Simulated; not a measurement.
# Se4Li4K4, a composed functional: a self-consistent calculation at fixed positions

Program: an electronic-structure code (development build), plane waves with its own PAW datasets. The cell is a crystal's, with a point defect. It was generated, and needn't be a real material.

## Input

Lengths are in Å, energies in eV and positions fractional. Keys for the starting density, mixing and convergence are left out.

```yaml
crystal:
  lattice:
    - [9.284676, 0.042203, 0.024506]
    - [0.021102, 4.633139, 0.007978]
    - [0.019642, 0.012789, 7.428905]
  atoms:
    - { symbol: Se, position: [0.355869, 0.268289, 0.028556] }
    - { symbol: Li, position: [0.856103, 0.249939, 0.023661] }
    - { symbol: Li, position: [0.143763, 0.77182, 0.006482] }
    - { symbol: Li, position: [0.614297, 0.750208, 0.00714] }
    - { symbol: K, position: [0.123225, 0.266132, 0.640381] }
    - { symbol: K, position: [0.629847, 0.243619, 0.650948] }
    - { symbol: K, position: [0.398152, 0.711919, 0.333446] }
    - { symbol: K, position: [0.888968, 0.766707, 0.368833] }
    - { symbol: Se, position: [0.119106, 0.308049, 0.177757] }
    - { symbol: Se, position: [0.643526, 0.244184, 0.180575] }
    - { symbol: Li, position: [0.369843, 0.809455, 0.786979] }
    - { symbol: Se, position: [0.901366, 0.768406, 0.798811] }
kpoints:
  mp_grid: { grid: [2, 4, 3], shift: [0.0, 0.0, 0.0] }
magnetization:
  spin_polarized: false
scf:
  occupations: { method: methfessel_paxton, width: 0.0284 }
  lower_state_search: "off"
hamiltonian:
  pseudopotentials: { kind: paw }
  xc: { exchange: rpw86, correlation: pbe }
basis:
  ecutwfc: 420
```

## Result

- Free energy: -29066.1145 eV per cell, -2422.1762 eV per atom (its zero depends on the PAW datasets)
- Energy extrapolated to zero smearing: -29066.1143 eV per cell
- Valence electrons: 112
- k-points at the start of the run: 14
- Spin: not polarised

Electrons near each atom are the smooth valence density's integral over a sphere (radii in Å: Se 1.40, Li 1.40, K 1.40). The spheres may overlap, only waves up to 11 Å⁻¹ are summed, and the values aren't ionic charges.

| Atom | Electrons |
|---|---|
| Se 1 | 14.98 |
| Li 2 | 2.79 |
| Li 3 | 2.62 |
| Li 4 | 2.53 |
| K 5 | 7.85 |
| K 6 | 7.84 |
| K 7 | 7.86 |
| K 8 | 7.85 |
| Se 9 | 15.07 |
| Se 10 | 15.06 |
| Li 11 | 2.52 |
| Se 12 | 14.97 |

Long-wave Fourier components of the smooth valence density, as the integral over the cell of the density times exp(-iG·r), in electrons:

| h k l | d, Å | Re | Im |
|---|---|---|---|
| 1 0 0 | 9.284 | 4.20 | -1.02 |
| 0 0 1 | 7.429 | 21.7 | -13.5 |
| 1 0 1 | 5.815 | -11.9 | 2.88 |
| 1 0 -1 | 5.786 | 2.48 | -18.1 |
| 2 0 0 | 4.642 | 1.11 | -0.98 |
| 0 1 0 | 4.633 | -4.47 | -21.9 |
| 1 1 0 | 4.161 | -13.2 | 21.1 |
| 1 -1 0 | 4.130 | 11.5 | -7.59 |
| 2 0 1 | 3.946 | -19.4 | 7.60 |
| 0 1 1 | 3.937 | -20.9 | -9.76 |
| 2 0 -1 | 3.928 | 9.90 | -0.05 |
| 0 1 -1 | 3.925 | 17.4 | -22.8 |
| 0 0 2 | 3.714 | -16.7 | -16.9 |
| 1 1 1 | 3.639 | -13.5 | 5.19 |

This state isn't known to be the ground state.
